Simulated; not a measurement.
# MgSn2, PBEsol: a self-consistent calculation at fixed positions

Program: an electronic-structure code (development build), plane waves with its own PAW datasets. The cell is a known structure type with other elements put in, then strained and with its atoms displaced. It was generated, and needn't be a real material.

## Input

Lengths are in Å, energies in eV and positions fractional. Keys for the starting density, mixing and convergence are left out.

```yaml
crystal:
  lattice:
    - [3.657512, -0.085227, 0.056311]
    - [-1.902564, 3.331302, 0.056072]
    - [0.092521, 0.159798, 5.879946]
  atoms:
    - { symbol: Mg, position: [0.021266, 0.986074, 0.956752] }
    - { symbol: Sn, position: [0.309878, 0.657097, 0.276221] }
    - { symbol: Sn, position: [0.718912, 0.348958, 0.761517] }
kpoints:
  mp_grid: { grid: [6, 6, 3], shift: [0.5, 0.0, 0.0] }
magnetization:
  spin_polarized: false
scf:
  occupations: { method: fermi_dirac }
  lower_state_search: "off"
hamiltonian:
  pseudopotentials: { kind: paw }
  xc: pbesol
basis:
  ecutwfc: 420
```

## Result

- Free energy: -13809.4290 eV per cell, -4603.1430 eV per atom (its zero depends on the PAW datasets)
- Energy extrapolated to zero smearing: -13809.4075 eV per cell
- Valence electrons: 38
- k-points at the start of the run: 54
- Spin: not polarised

Electrons near each atom are the smooth valence density's integral over a sphere (radii in Å: Mg 1.40, Sn 1.40). The spheres may overlap, only waves up to 11 Å⁻¹ are summed, and the values aren't ionic charges.

| Atom | Electrons |
|---|---|
| Mg 1 | 9.58 |
| Sn 2 | 12.15 |
| Sn 3 | 12.44 |

Long-wave Fourier components of the smooth valence density, as its integral over the cell times exp(-iG·r), in electrons:

| h k l | d, Å | Re | Im |
|---|---|---|---|
| 0 0 1 | 5.872 | 7.47 | 2.56 |
| 0 1 0 | 3.282 | -2.54 | 0.82 |
| 1 -1 0 | 3.258 | -3.75 | -0.86 |
| 1 0 0 | 3.130 | 2.46 | -0.53 |
| 0 0 2 | 2.936 | -9.43 | 7.40 |
| 0 1 1 | 2.933 | 19.9 | 0.61 |
| 1 -1 1 | 2.852 | 19.1 | -2.01 |
| 1 -1 -1 | 2.846 | -5.47 | -3.84 |
| 1 0 1 | 2.826 | -7.44 | 3.98 |
| 0 1 -1 | 2.802 | -5.36 | -2.48 |
| 1 0 -1 | 2.703 | 20.5 | -2.25 |
| 0 1 2 | 2.249 | 10.7 | 2.11 |
| 1 0 2 | 2.201 | 9.63 | 1.05 |
| 1 -1 2 | 2.184 | 11.9 | -0.05 |

This state isn't known to be the ground state.
